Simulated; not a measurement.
# Pd8Pb4Lu4, PBE: a self-consistent calculation at fixed positions

Program: an electronic-structure code (development build), plane waves with its own PAW datasets. The cell is a slab in vacuum. It was generated, and needn't be a real material.

## Input

Lengths are in Å, energies in eV and positions fractional. Keys for the starting density, mixing and convergence are left out.

```yaml
crystal:
  lattice:
    - [7.155718, 0.0, 0.0]
    - [1.703436, -6.800965, 0.0]
    - [0.0, 0.0, 18.604256]
  atoms:
    - { symbol: Pd, position: [0.1842, 0.71584, 0.127603] }
    - { symbol: Pd, position: [0.783442, 0.314146, 0.297941] }
    - { symbol: Pd, position: [0.180918, 0.261522, 0.112748] }
    - { symbol: Pd, position: [0.770357, 0.883172, 0.293143] }
    - { symbol: Pd, position: [0.781867, 0.832739, 0.143199] }
    - { symbol: Pd, position: [0.359469, 0.453686, 0.327935] }
    - { symbol: Pd, position: [0.768118, 0.33616, 0.143965] }
    - { symbol: Pd, position: [0.350099, 0.959077, 0.320801] }
    - { symbol: Pb, position: [0.920495, 0.028974, 0.033224] }
    - { symbol: Pb, position: [0.499058, 0.619646, 0.214409] }
    - { symbol: Pb, position: [0.935032, 0.540558, 0.033317] }
    - { symbol: Pb, position: [0.496627, 0.171227, 0.218178] }
    - { symbol: Lu, position: [0.479734, 0.417357, 0.043509] }
    - { symbol: Lu, position: [0.03185, 0.054631, 0.218036] }
    - { symbol: Lu, position: [0.446405, 0.926749, 0.048821] }
    - { symbol: Lu, position: [0.028776, 0.552427, 0.238764] }
kpoints:
  mp_grid: { grid: [3, 3, 1], shift: [0.0, 0.5, 0.0] }
magnetization:
  spin_polarized: false
scf:
  occupations: { method: fermi_dirac }
  lower_state_search: "off"
hamiltonian:
  pseudopotentials: { kind: paw }
  xc: pbe
basis:
  ecutwfc: 420
```

## Result

- Free energy: -162339.6928 eV per cell, -10146.2308 eV per atom (its zero depends on the PAW datasets)
- Energy extrapolated to zero smearing: -162339.5962 eV per cell
- Valence electrons: 300
- k-points at the start of the run: 5
- Spin: not polarised

Electrons near each atom are the smooth valence density's integral over a sphere (radii in Å: Pd 1.40, Pb 1.40, Lu 1.40). The spheres may overlap, only waves up to 11 Å⁻¹ are summed, and the values aren't ionic charges.

| Atom | Electrons |
|---|---|
| Pd 1 | 17.37 |
| Pd 2 | 17.21 |
| Pd 3 | 17.34 |
| Pd 4 | 17.19 |
| Pd 5 | 17.33 |
| Pd 6 | 17.14 |
| Pd 7 | 17.41 |
| Pd 8 | 17.06 |
| Pb 9 | 12.02 |
| Pb 10 | 12.10 |
| Pb 11 | 12.04 |
| Pb 12 | 12.10 |
| Lu 13 | 22.76 |
| Lu 14 | 22.97 |
| Lu 15 | 22.72 |
| Lu 16 | 22.87 |

Long-wave Fourier components of the smooth valence density, as its integral over the cell times exp(-iG·r), in electrons:

| h k l | d, Å | Re | Im |
|---|---|---|---|
| 0 0 1 | 18.604 | 108 | -214 |
| 0 0 2 | 9.302 | -60.7 | -81.2 |
| 1 0 0 | 6.941 | 2.56 | 0.23 |
| 0 1 0 | 6.801 | -1.38 | -7.81 |
| 1 0 1 | 6.503 | 3.70 | -12.9 |
| 1 0 -1 | 6.503 | -2.29 | 13.1 |
| 0 1 1 | 6.388 | -7.27 | -0.81 |
| 0 1 -1 | 6.388 | 3.79 | -0.89 |
| 0 0 3 | 6.201 | 22.8 | -0.45 |
| 1 1 0 | 5.583 | 7.05 | 9.07 |
| 1 0 2 | 5.563 | -29.1 | -28.3 |
| 1 0 -2 | 5.563 | -31.1 | 6.26 |
| 0 1 2 | 5.490 | -0.74 | 2.93 |
| 0 1 -2 | 5.490 | -3.34 | -0.06 |

This state isn't known to be the ground state.
